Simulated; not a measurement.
# Pt4CrSb3Fe4, PBE: a self-consistent calculation at fixed positions

Program: an electronic-structure code (development build), plane waves with its own PAW datasets. The cell is a crystal's, with a point defect. It was generated, and needn't be a real material.

## Input

Lengths are in Å, energies in eV and positions fractional. Keys for the starting density, mixing and convergence are left out.

```yaml
crystal:
  lattice:
    - [6.395619, 0.040467, -0.002495]
    - [0.040467, 6.419354, 0.006584]
    - [-0.002495, 0.006584, 6.379923]
  atoms:
    - { symbol: Pt, position: [0.008403, 0.998143, 0.992298] }
    - { symbol: Pt, position: [0.508886, 0.000438, 0.49705] }
    - { symbol: Pt, position: [0.491813, 0.508494, 0.00173] }
    - { symbol: Pt, position: [0.012527, 0.481221, 0.499518] }
    - { symbol: Cr, position: [0.368001, 0.379898, 0.364816] }
    - { symbol: Sb, position: [0.131758, 0.626501, 0.874453] }
    - { symbol: Sb, position: [0.878716, 0.131941, 0.619701] }
    - { symbol: Sb, position: [0.611331, 0.888211, 0.125131] }
    - { symbol: Fe, position: [0.627832, 0.617545, 0.612123] }
    - { symbol: Fe, position: [0.880923, 0.368211, 0.120645] }
    - { symbol: Fe, position: [0.132345, 0.873122, 0.362197] }
    - { symbol: Fe, position: [0.365905, 0.118049, 0.868856] }
kpoints:
  mp_grid: { grid: [3, 3, 3], shift: [0.0, 0.0, 0.0] }
magnetization:
  spin_polarized: false
scf:
  occupations: { method: fermi_dirac, width: 0.1033 }
  lower_state_search: "off"
hamiltonian:
  pseudopotentials: { kind: paw }
  xc: pbe
basis:
  ecutwfc: 420
```

## Result

- Free energy: -90834.5020 eV per cell, -7569.5418 eV per atom (its zero depends on the PAW datasets)
- Energy extrapolated to zero smearing: -90833.9350 eV per cell
- Valence electrons: 195
- k-points at the start of the run: 14
- Spin: not polarised

Electrons near each atom are the smooth valence density's integral over a sphere (radii in Å: Pt 1.40, Cr 1.40, Sb 1.40, Fe 1.40). The spheres may overlap, only waves up to 11 Å⁻¹ are summed, and the values aren't ionic charges.

| Atom | Electrons |
|---|---|
| Pt 1 | 17.06 |
| Pt 2 | 17.01 |
| Pt 3 | 16.98 |
| Pt 4 | 17.04 |
| Cr 5 | 12.94 |
| Sb 6 | 13.11 |
| Sb 7 | 13.11 |
| Sb 8 | 13.08 |
| Fe 9 | 15.12 |
| Fe 10 | 15.17 |
| Fe 11 | 15.16 |
| Fe 12 | 15.25 |

Long-wave Fourier components of the smooth valence density, as its integral over the cell times exp(-iG·r), in electrons:

| h k l | d, Å | Re | Im |
|---|---|---|---|
| 0 1 0 | 6.419 | 0.87 | -1.76 |
| 1 0 0 | 6.395 | 0.40 | -4.80 |
| 0 0 1 | 6.380 | 0.46 | -1.29 |
| 1 1 0 | 4.559 | 0.98 | -7.23 |
| 0 1 1 | 4.530 | 2.59 | -1.52 |
| 0 1 -1 | 4.520 | 1.23 | -1.95 |
| 1 0 -1 | 4.519 | 1.30 | -0.94 |
| 1 0 1 | 4.515 | 0.01 | -5.53 |
| 1 -1 0 | 4.502 | -2.63 | 1.21 |
| 1 1 1 | 3.711 | 20.9 | -3.26 |
| 1 1 -1 | 3.708 | 18.6 | 2.96 |
| 1 -1 -1 | 3.682 | 15.7 | -6.51 |
| 1 -1 1 | 3.675 | 18.6 | 1.81 |
| 0 2 0 | 3.209 | 47.8 | 2.01 |

This state isn't known to be the ground state.
